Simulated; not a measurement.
# O6Hg2Au2, a composed functional: a self-consistent calculation at fixed positions

Program: an electronic-structure code (development build), plane waves with its own PAW datasets. The cell is a known structure type with other elements put in, at an estimated volume. It was generated, and needn't be a real material.

## Input

Lengths are in Å, energies in eV and positions fractional. Keys for the starting density, mixing and convergence are left out.

```yaml
crystal:
  lattice:
    - [2.574862, 4.459791, 0.0]
    - [-2.574862, 4.459791, 0.0]
    - [0.0, -2.97319, 5.02704]
  atoms:
    - { symbol: O, position: [0.5621, 0.9638, 0.7149] }
    - { symbol: O, position: [0.189, 0.5621, 0.7149] }
    - { symbol: O, position: [0.9638, 0.189, 0.7149] }
    - { symbol: O, position: [0.4379, 0.0362, 0.2851] }
    - { symbol: O, position: [0.811, 0.4379, 0.2851] }
    - { symbol: O, position: [0.0362, 0.811, 0.2851] }
    - { symbol: Hg, position: [0.36694, 0.36694, 0.10082] }
    - { symbol: Hg, position: [0.63306, 0.63306, 0.89918] }
    - { symbol: Au, position: [0.15927, 0.15927, 0.47781] }
    - { symbol: Au, position: [0.84073, 0.84073, 0.52219] }
kpoints:
  mp_grid: { grid: [4, 4, 4], shift: [0.0, 0.0, 0.5] }
magnetization:
  spin_polarized: false
scf:
  occupations: { method: methfessel_paxton, width: 0.2086 }
  lower_state_search: "off"
hamiltonian:
  pseudopotentials: { kind: paw }
  xc:
    exchange: { pbe: { weight: 1.0, kappa: 1.286, mu: 0.1536 } }
    correlation: pbesol
basis:
  ecutwfc: 420
```

## Result

- Free energy: -56943.1420 eV per cell, -5694.3142 eV per atom (its zero depends on the PAW datasets)
- Energy extrapolated to zero smearing: -56943.1395 eV per cell
- Valence electrons: 114
- k-points at the start of the run: 12
- Spin: not polarised

Electrons near each atom are the smooth valence density's integral over a sphere (radii in Å: O 0.95, Hg 1.40, Au 1.40). The spheres may overlap, only waves up to 11 Å⁻¹ are summed, and the values aren't ionic charges.

| Atom | Electrons |
|---|---|
| O 1 | 5.76 |
| O 2 | 5.76 |
| O 3 | 5.76 |
| O 4 | 5.76 |
| O 5 | 5.76 |
| O 6 | 5.76 |
| Hg 7 | 18.67 |
| Hg 8 | 18.67 |
| Au 9 | 19.17 |
| Au 10 | 19.17 |

Long-wave Fourier components of the smooth valence density, as its integral over the cell times exp(-iG·r), in electrons:

| h k l | d, Å | Re | Im |
|---|---|---|---|
| 0 0 1 | 5.027 | -11.0 | 0.00 |
| 0 1 0 | 4.277 | -0.84 | 0.00 |
| 1 1 -1 | 4.277 | -0.84 | 0.00 |
| 1 0 0 | 4.277 | -0.84 | 0.00 |
| 0 1 -1 | 3.839 | -18.5 | 0.00 |
| 1 1 0 | 3.839 | -18.5 | 0.00 |
| 1 0 -1 | 3.839 | -18.5 | 0.00 |
| 0 1 1 | 2.879 | -36.2 | 0.00 |
| 1 0 1 | 2.879 | -36.2 | 0.00 |
| 1 1 -2 | 2.879 | -36.2 | 0.00 |
| 1 2 -1 | 2.575 | 30.8 | 0.00 |
| 1 -1 0 | 2.575 | 30.8 | 0.00 |
| 2 1 -1 | 2.575 | 30.8 | 0.00 |
| 0 0 2 | 2.514 | 4.00 | 0.00 |

This state isn't known to be the ground state.
